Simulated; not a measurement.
# TmNiSb, PBEsol +U: a self-consistent calculation at fixed positions

Program: an electronic-structure code (development build), plane waves with its own PAW datasets. The cell matches entry 1523481 of the Crystallography Open Database, at 1.045 times its volume per atom.

## Input

Lengths are in Å, energies in eV and positions fractional. Keys for the starting density, mixing and convergence are left out.

```yaml
crystal:
  lattice:
    - [0.0, 3.166472, 3.166472]
    - [3.166472, 0.0, 3.166472]
    - [3.166472, 3.166472, 0.0]
  atoms:
    - { symbol: Tm, position: [0.5, 0.5, 0.5] }
    - { symbol: Ni, position: [0.25, 0.25, 0.25] }
    - { symbol: Sb, position: [0.0, 0.0, 0.0] }
kpoints:
  mp_grid: { grid: [5, 5, 5], shift: [0.0, 0.0, 0.0] }
magnetization:
  spin_polarized: false
scf:
  occupations: { method: cold, width: 0.1532 }
hamiltonian:
  pseudopotentials: { kind: paw }
  xc: pbesol
  hubbard:
    projectors: all-electron-ortho-atomic
    sites: [{ species: Tm, l: f, u_eff: 2.08 }]
basis:
  ecutwfc: 420
```

## Result

- Free energy: -25009.2757 eV per cell, -8336.4252 eV per atom (its zero depends on the PAW datasets)
- Energy extrapolated to zero smearing: -25009.2732 eV per cell
- Valence electrons: 56
- k-points at the start of the run: 63 (the crystal's symmetry wasn't imposed)
- Spin: not polarised

Electrons near each atom are the smooth valence density's integral over a sphere (radii in Å: Tm 1.40, Ni 1.38, Sb 1.40). The spheres may overlap, only waves up to 11 Å⁻¹ are summed, and the values aren't ionic charges.

| Atom | Electrons |
|---|---|
| Tm 1 | 21.00 |
| Ni 2 | 17.71 |
| Sb 3 | 13.31 |

Eigenvalues of the Hubbard occupation matrices (for one spin):

- Tm 1 4f: 0.38 0.98 0.99 0.99 1.00 1.00 1.00

Long-wave Fourier components of the smooth valence density, as its integral over the cell times exp(-iG·r), in electrons:

| h k l | d, Å | Re | Im |
|---|---|---|---|
| 0 0 1 | 3.656 | -7.17 | -14.8 |
| 0 1 0 | 3.656 | -7.17 | -14.8 |
| 1 0 0 | 3.656 | -7.17 | -14.8 |
| 1 1 1 | 3.656 | -7.17 | 14.8 |
| 0 1 1 | 3.167 | 11.5 | 0.00 |
| 1 0 1 | 3.167 | 11.6 | 0.00 |
| 1 1 0 | 3.167 | 11.5 | 0.00 |
| 0 1 -1 | 2.239 | 30.9 | 0.00 |
| 1 0 -1 | 2.239 | 30.9 | 0.00 |
| 1 1 2 | 2.239 | 30.9 | 0.00 |
| 1 -1 0 | 2.239 | 30.9 | 0.00 |
| 1 2 1 | 2.239 | 30.9 | 0.00 |
| 2 1 1 | 2.239 | 30.9 | 0.00 |
| 0 1 2 | 1.909 | -5.61 | 10.0 |

This state isn't known to be the ground state.
